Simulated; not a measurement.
# Al3Tm2Si2, PBE: a self-consistent calculation at fixed positions

Program: an electronic-structure code (development build), plane waves with its own PAW datasets. The cell is strained, with displaced atoms. It was generated, and needn't be a real material.

## Input

Lengths are in Å, energies in eV and positions fractional. Keys for the starting density, mixing and convergence are left out.

```yaml
crystal:
  lattice:
    - [0.006914, 3.834614, 0.006418]
    - [4.889814, -1.908641, 0.056149]
    - [1.082435, -0.008267, -6.359424]
  atoms:
    - { symbol: Al, position: [0.056468, 0.978758, 0.022568] }
    - { symbol: Tm, position: [0.67402, 0.262714, 0.702065] }
    - { symbol: Tm, position: [0.419425, 0.817764, 0.266006] }
    - { symbol: Al, position: [0.264305, 0.599966, 0.885781] }
    - { symbol: Al, position: [0.669808, 0.349015, 0.125343] }
    - { symbol: Si, position: [0.070712, 0.163058, 0.349866] }
    - { symbol: Si, position: [0.88381, 0.843768, 0.635599] }
kpoints:
  mp_grid: { grid: [5, 4, 3], shift: [0.0, 0.0, 0.0] }
magnetization:
  spin_polarized: true
scf:
  occupations: { method: fermi_dirac }
hamiltonian:
  pseudopotentials: { kind: paw }
  xc: pbe
basis:
  ecutwfc: 420
```

## Result

- Free energy: -28707.3438 eV per cell, -4101.0491 eV per atom (its zero depends on the PAW datasets)
- Energy extrapolated to zero smearing: -28707.1151 eV per cell
- Valence electrons: 63
- k-points at the start of the run: 31
- Spin: collinear
- Total spin moment of the cell: about 2.8 μB

Electrons near each atom are the smooth valence density's integral over a sphere (radii in Å: Al 1.40, Tm 1.40, Si 1.40). The spheres may overlap, only waves up to 11 Å⁻¹ are summed, and the values aren't ionic charges. The spin moments are the program's own, from other spheres that don't overlap.

| Atom | Electrons | Spin moment, μB |
|---|---|---|
| Al 1 | 2.60 | -0.01 |
| Tm 2 | 21.07 | 1.41 |
| Tm 3 | 21.34 | 1.35 |
| Al 4 | 2.33 | 0.00 |
| Al 5 | 2.50 | 0.00 |
| Si 6 | 3.86 | 0.00 |
| Si 7 | 3.61 | 0.00 |

Long-wave Fourier components of the smooth valence density, as its integral over the cell times exp(-iG·r), in electrons:

| h k l | d, Å | Re | Im |
|---|---|---|---|
| 0 0 1 | 6.372 | -6.77 | -1.45 |
| 0 1 0 | 4.834 | 8.60 | -1.86 |
| 0 1 1 | 4.177 | 28.5 | -5.76 |
| 0 1 -1 | 3.591 | -30.5 | 12.2 |
| 1 0 0 | 3.569 | -19.9 | 6.92 |
| 1 -1 0 | 3.559 | -25.6 | 1.16 |
| 1 -1 -1 | 3.191 | -13.9 | 1.23 |
| 1 0 1 | 3.189 | -19.4 | 2.83 |
| 0 0 2 | 3.186 | -29.3 | -6.28 |
| 1 0 -1 | 3.044 | 24.0 | -10.7 |
| 1 -1 1 | 3.031 | 21.3 | 0.84 |
| 0 1 2 | 2.874 | -15.5 | 0.84 |
| 0 1 -2 | 2.488 | 4.83 | -2.44 |
| 1 1 0 | 2.472 | 14.1 | -8.32 |

This state isn't known to be the ground state. An open f shell has many self-consistent states, and a run often ends in a higher one.
